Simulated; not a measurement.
# F4Sn, a composed functional: a self-consistent calculation at fixed positions

Program: an electronic-structure code (development build), plane waves with its own PAW datasets. The cell is a known structure type with other elements put in, at an estimated volume. It was generated, and needn't be a real material.

## Input

Lengths are in Å, energies in eV and positions fractional. Keys for the starting density, mixing and convergence are left out.

```yaml
crystal:
  lattice:
    - [-2.887638, 2.887638, 2.887638]
    - [2.887638, -2.887638, 2.887638]
    - [2.887638, 2.887638, -2.887638]
  atoms:
    - { symbol: F, position: [0.3496, 0.3496, 0.3496] }
    - { symbol: F, position: [0.6504, 0.0, 0.0] }
    - { symbol: F, position: [0.0, 0.0, 0.6504] }
    - { symbol: F, position: [0.0, 0.6504, 0.0] }
    - { symbol: Sn, position: [0.0, 0.0, 0.0] }
kpoints:
  mp_grid: { grid: [5, 5, 5], shift: [0.0, 0.0, 0.0] }
magnetization:
  spin_polarized: false
scf:
  occupations: { method: fermi_dirac }
  lower_state_search: "off"
hamiltonian:
  pseudopotentials: { kind: paw }
  xc:
    exchange: { pbe: { weight: 1.0, kappa: 0.532, mu: 0.2179 } }
    correlation: pbe
basis:
  ecutwfc: 420
```

## Result

- Free energy: -9238.6674 eV per cell, -1847.7335 eV per atom (its zero depends on the PAW datasets)
- Energy extrapolated to zero smearing: -9238.6674 eV per cell
- Valence electrons: 42
- k-points at the start of the run: 10
- Spin: not polarised

Electrons near each atom are the smooth valence density's integral over a sphere (radii in Å: F 0.96, Sn 1.40). The spheres may overlap, only waves up to 11 Å⁻¹ are summed, and the values aren't ionic charges.

| Atom | Electrons |
|---|---|
| F 1 | 6.81 |
| F 2 | 6.81 |
| F 3 | 6.81 |
| F 4 | 6.81 |
| Sn 5 | 14.44 |

Long-wave Fourier components of the smooth valence density, as the integral over the cell of the density times exp(-iG·r), in electrons:

| h k l | d, Å | Re | Im |
|---|---|---|---|
| 0 0 1 | 4.084 | 14.9 | 0.00 |
| 0 1 0 | 4.084 | 14.9 | 0.00 |
| 0 1 -1 | 4.084 | 14.9 | 0.00 |
| 1 0 0 | 4.084 | 14.9 | 0.00 |
| 1 0 -1 | 4.084 | 14.9 | 0.00 |
| 1 -1 0 | 4.084 | 14.9 | 0.00 |
| 1 1 -1 | 2.888 | -4.71 | 0.00 |
| 1 -1 1 | 2.888 | -4.71 | 0.00 |
| 1 -1 -1 | 2.888 | -4.71 | 0.00 |
| 0 1 1 | 2.358 | 4.27 | 12.1 |
| 0 1 -2 | 2.358 | 4.27 | 12.1 |
| 1 0 1 | 2.358 | 4.27 | 12.1 |
| 1 0 -2 | 2.358 | 4.27 | 12.1 |
| 1 -2 0 | 2.358 | 4.27 | 12.1 |

This state isn't known to be the ground state.
